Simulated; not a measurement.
# Tm2Rh4Ge4, r2SCAN +U: a self-consistent calculation at fixed positions

Program: an electronic-structure code (development build), plane waves with its own PAW datasets. The cell matches entry 1538023 of the Crystallography Open Database, at 1.001 times its volume per atom.

## Input

Lengths are in Å, energies in eV and positions fractional. Keys for the starting density, mixing and convergence are left out.

```yaml
crystal:
  lattice:
    - [-4.06490059, 4.06490059, 10.13373815]
    - [2.0324503, -2.0324503, 5.06686907]
    - [2.0324503, 2.0324503, -5.06686907]
  atoms:
    - { symbol: Tm, position: [0.0, 0.0, 0.0], spin: 2.0 }
    - { symbol: Tm, position: [0.5, 0.0, 0.0], spin: -2.0 }
    - { symbol: Rh, position: [0.375, 0.25, 0.5], spin: 1.0 }
    - { symbol: Rh, position: [0.875, 0.25, 0.5], spin: -1.0 }
    - { symbol: Rh, position: [0.125, 0.75, 0.5], spin: 1.0 }
    - { symbol: Rh, position: [0.625, 0.75, 0.5], spin: -1.0 }
    - { symbol: Ge, position: [0.1875, 0.375, 0.0] }
    - { symbol: Ge, position: [0.6875, 0.375, 0.0] }
    - { symbol: Ge, position: [0.3125, 0.625, 0.0] }
    - { symbol: Ge, position: [0.8125, 0.625, 0.0] }
kpoints:
  mp_grid: { grid: [3, 5, 6], shift: [0.0, 0.0, 0.0] }
magnetization:
  spin_polarized: true
scf:
  occupations: { method: fermi_dirac }
hamiltonian:
  pseudopotentials: { kind: paw }
  xc: r2scan
  hubbard:
    projectors: all-electron-ortho-atomic
    sites: [{ species: Tm, l: f, u: 4.29, j: 1.0 }]
basis:
  ecutwfc: 500
```

## Result

- Free energy: -68727.4575 eV per cell, -6872.7457 eV per atom (its zero depends on the PAW datasets)
- Energy extrapolated to zero smearing: -68727.3625 eV per cell
- Valence electrons: 170
- k-points at the start of the run: 46
- Spin: collinear
- Total spin moment of the cell: about 0.0 μB

Electrons near each atom are the smooth valence density's integral over a sphere (radii in Å: Tm 1.40, Rh 1.40, Ge 1.40). The spheres may overlap, only waves up to 11 Å⁻¹ are summed, and the values aren't ionic charges. The spin moments are the program's own, from other spheres that don't overlap.

| Atom | Electrons | Spin moment, μB |
|---|---|---|
| Tm 1 | 20.71 | 1.87 |
| Tm 2 | 20.71 | -1.87 |
| Rh 3 | 16.67 | 0.00 |
| Rh 4 | 16.67 | 0.00 |
| Rh 5 | 16.67 | 0.00 |
| Rh 6 | 16.67 | 0.00 |
| Ge 7 | 13.61 | 0.00 |
| Ge 8 | 13.61 | 0.00 |
| Ge 9 | 13.61 | 0.00 |
| Ge 10 | 13.61 | 0.00 |

Long-wave Fourier components of the smooth valence density, as its integral over the cell times exp(-iG·r), in electrons:

| h k l | d, Å | Re | Im |
|---|---|---|---|
| 2 1 -1 | 5.067 | -18.4 | 0.00 |
| 0 1 0 | 3.773 | 4.29 | 0.00 |
| 2 0 -1 | 3.773 | 4.29 | 0.00 |
| 2 0 0 | 3.773 | 4.29 | 0.00 |
| 0 1 -1 | 3.773 | 4.29 | 0.00 |
| 0 0 1 | 2.874 | 26.6 | 0.00 |
| 2 -1 0 | 2.874 | 26.6 | 0.00 |
| 2 2 -1 | 2.598 | 53.5 | 0.00 |
| 4 1 -2 | 2.598 | 53.5 | 0.00 |
| 4 1 -1 | 2.598 | 53.5 | 0.00 |
| 2 2 -2 | 2.598 | 53.5 | 0.00 |
| 4 2 -2 | 2.533 | 29.1 | 0.00 |
| 2 1 0 | 2.500 | 63.5 | 0.00 |
| 4 0 -1 | 2.500 | 63.5 | 0.00 |

This state isn't known to be the ground state. An open f shell has many self-consistent states, and a run often ends in a higher one.
